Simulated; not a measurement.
# Sb4As2S4, HSE06: a self-consistent calculation at fixed positions

Program: an electronic-structure code (development build), plane waves with its own PAW datasets. The cell is strained, with displaced atoms. It was generated, and needn't be a real material.

## Input

Lengths are in Å, energies in eV and positions fractional. Keys for the starting density, mixing and convergence are left out.

```yaml
crystal:
  lattice:
    - [-0.130453, 4.055574, 0.086954]
    - [5.657017, -2.204899, -0.232741]
    - [0.283486, 1.781224, -11.397203]
  atoms:
    - { symbol: Sb, position: [0.976711, 0.731338, 0.820955] }
    - { symbol: Sb, position: [0.08024, 0.266278, 0.164726] }
    - { symbol: Sb, position: [0.908282, 0.242753, 0.587311] }
    - { symbol: Sb, position: [0.149045, 0.759873, 0.387103] }
    - { symbol: As, position: [0.398752, 0.751901, 0.981911] }
    - { symbol: As, position: [0.619321, 0.227053, 0.014564] }
    - { symbol: S, position: [0.186202, 0.186008, 0.777968] }
    - { symbol: S, position: [0.767028, 0.810478, 0.215055] }
    - { symbol: S, position: [0.616685, 0.788016, 0.593211] }
    - { symbol: S, position: [0.416326, 0.251068, 0.42205] }
kpoints:
  mp_grid: { grid: [4, 2, 1], shift: [0, 0, 0] }
magnetization:
  spin_polarized: false
scf:
  occupations: { method: fermi_dirac, width: 0.0169 }
hamiltonian:
  pseudopotentials: { kind: paw }
  xc: hse06
basis:
  ecutwfc: 420
```

## Result

The hybrid ran on the mesh above. Its free energy and density were then corrected to a 5×3×2 mesh, by adding the change that a PBE run showed between the two meshes.

- Free energy: -39279.6054 eV per cell, -3927.9605 eV per atom (its zero depends on the PAW datasets)
- Valence electrons: 114
- k-points at the start of the run: 6
- Spin: not polarised

Electrons near each atom are the smooth valence density's integral over a sphere (radii in Å: Sb 1.40, As 1.40, S 1.32). The spheres may overlap, only waves up to 11 Å⁻¹ are summed, and the values aren't ionic charges.

| Atom | Electrons |
|---|---|
| Sb 1 | 12.92 |
| Sb 2 | 12.99 |
| Sb 3 | 12.83 |
| Sb 4 | 12.65 |
| As 5 | 13.87 |
| As 6 | 13.88 |
| S 7 | 5.20 |
| S 8 | 5.19 |
| S 9 | 5.19 |
| S 10 | 5.21 |

Long-wave Fourier components of the smooth valence density, as its integral over the cell times exp(-iG·r), in electrons:

| h k l | d, Å | Re | Im |
|---|---|---|---|
| 0 0 1 | 11.415 | 11.8 | -0.34 |
| 0 0 2 | 5.708 | 15.1 | -0.34 |
| 0 1 0 | 5.575 | 5.32 | -0.03 |
| 0 1 1 | 5.138 | -6.57 | 0.99 |
| 0 1 -1 | 4.891 | 5.52 | 0.61 |
| 0 1 2 | 4.119 | -32.3 | -6.40 |
| 0 1 -2 | 3.870 | 33.7 | -4.19 |
| 1 -1 0 | 3.865 | -14.1 | 4.51 |
| 0 0 3 | 3.805 | 3.73 | -0.78 |
| 1 -1 1 | 3.790 | 0.10 | -0.48 |
| 1 0 0 | 3.692 | 12.4 | -4.20 |
| 1 0 1 | 3.673 | -22.9 | 3.00 |
| 1 -1 -1 | 3.545 | -9.31 | 0.61 |
| 1 -1 2 | 3.377 | 6.39 | -0.94 |

This state isn't known to be the ground state.
